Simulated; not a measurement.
# Sb2I5, PBE with spin-orbit coupling: a self-consistent calculation at fixed positions

Program: an electronic-structure code (development build), plane waves with its own PAW datasets. The cell is a crystal's, with a point defect. It was generated, and needn't be a real material.

## Input

Lengths are in Å, energies in eV and positions fractional. Keys for the starting density, mixing and convergence are left out.

```yaml
crystal:
  lattice:
    - [3.732989, 6.125851, -0.110752]
    - [-3.786221, 6.156585, 0.055937]
    - [-0.137505, -4.123621, 6.86542]
  atoms:
    - { symbol: Sb, position: [0.145557, 0.139356, 0.504313] }
    - { symbol: Sb, position: [0.841581, 0.848759, 0.473181] }
    - { symbol: I, position: [0.437899, 0.11023, 0.197397] }
    - { symbol: I, position: [0.152066, 0.68279, 0.275595] }
    - { symbol: I, position: [0.624023, 0.915002, 0.767187] }
    - { symbol: I, position: [0.252984, 0.565334, 0.748767] }
    - { symbol: I, position: [0.916216, 0.27006, 0.731032] }
kpoints:
  mp_grid: { grid: [3, 3, 3], shift: [0.0, 0.0, 0.5] }
magnetization:
  noncollinear: true
  spin_orbit: true
scf:
  occupations: { method: cold, width: 0.2247 }
hamiltonian:
  pseudopotentials: { kind: paw_fr }
  xc: pbe
basis:
  ecutwfc: 420
```

## Result

- Free energy: -50553.6246 eV per cell, -7221.9464 eV per atom (its zero depends on the PAW datasets)
- Energy extrapolated to zero smearing: -50553.6058 eV per cell
- Valence electrons: 115
- k-points at the start of the run: 14
- Spin: spinor wavefunctions, with every site's spin moment under 0.01 μB

Electrons near each atom are the smooth valence density's integral over a sphere (radii in Å: Sb 1.40, I 1.40). The spheres may overlap, only waves up to 11 Å⁻¹ are summed, and the values aren't ionic charges.

| Atom | Electrons |
|---|---|
| Sb 1 | 12.93 |
| Sb 2 | 12.86 |
| I 3 | 15.04 |
| I 4 | 15.07 |
| I 5 | 15.02 |
| I 6 | 15.04 |
| I 7 | 15.11 |

Long-wave Fourier components of the smooth valence density, as its integral over the cell times exp(-iG·r), in electrons:

| h k l | d, Å | Re | Im |
|---|---|---|---|
| 0 0 1 | 6.842 | -23.8 | 14.1 |
| 0 1 0 | 6.199 | 18.3 | 3.45 |
| 1 0 0 | 6.024 | 11.3 | -14.0 |
| 1 1 -1 | 5.898 | -15.9 | -2.18 |
| 1 0 -1 | 5.528 | -4.86 | -5.29 |
| 0 1 -1 | 5.371 | -15.7 | 5.26 |
| 1 1 0 | 5.249 | -15.7 | 19.1 |
| 0 1 1 | 4.079 | -1.29 | -9.97 |
| 1 1 -2 | 3.955 | 7.49 | -21.4 |
| 1 0 1 | 3.918 | -34.0 | 4.57 |
| 1 -1 0 | 3.757 | -11.5 | 19.2 |
| 1 2 -1 | 3.608 | -6.69 | 17.2 |
| 2 1 -1 | 3.582 | -4.03 | -2.43 |
| 1 0 -2 | 3.522 | 15.1 | 4.30 |

This state isn't known to be the ground state.
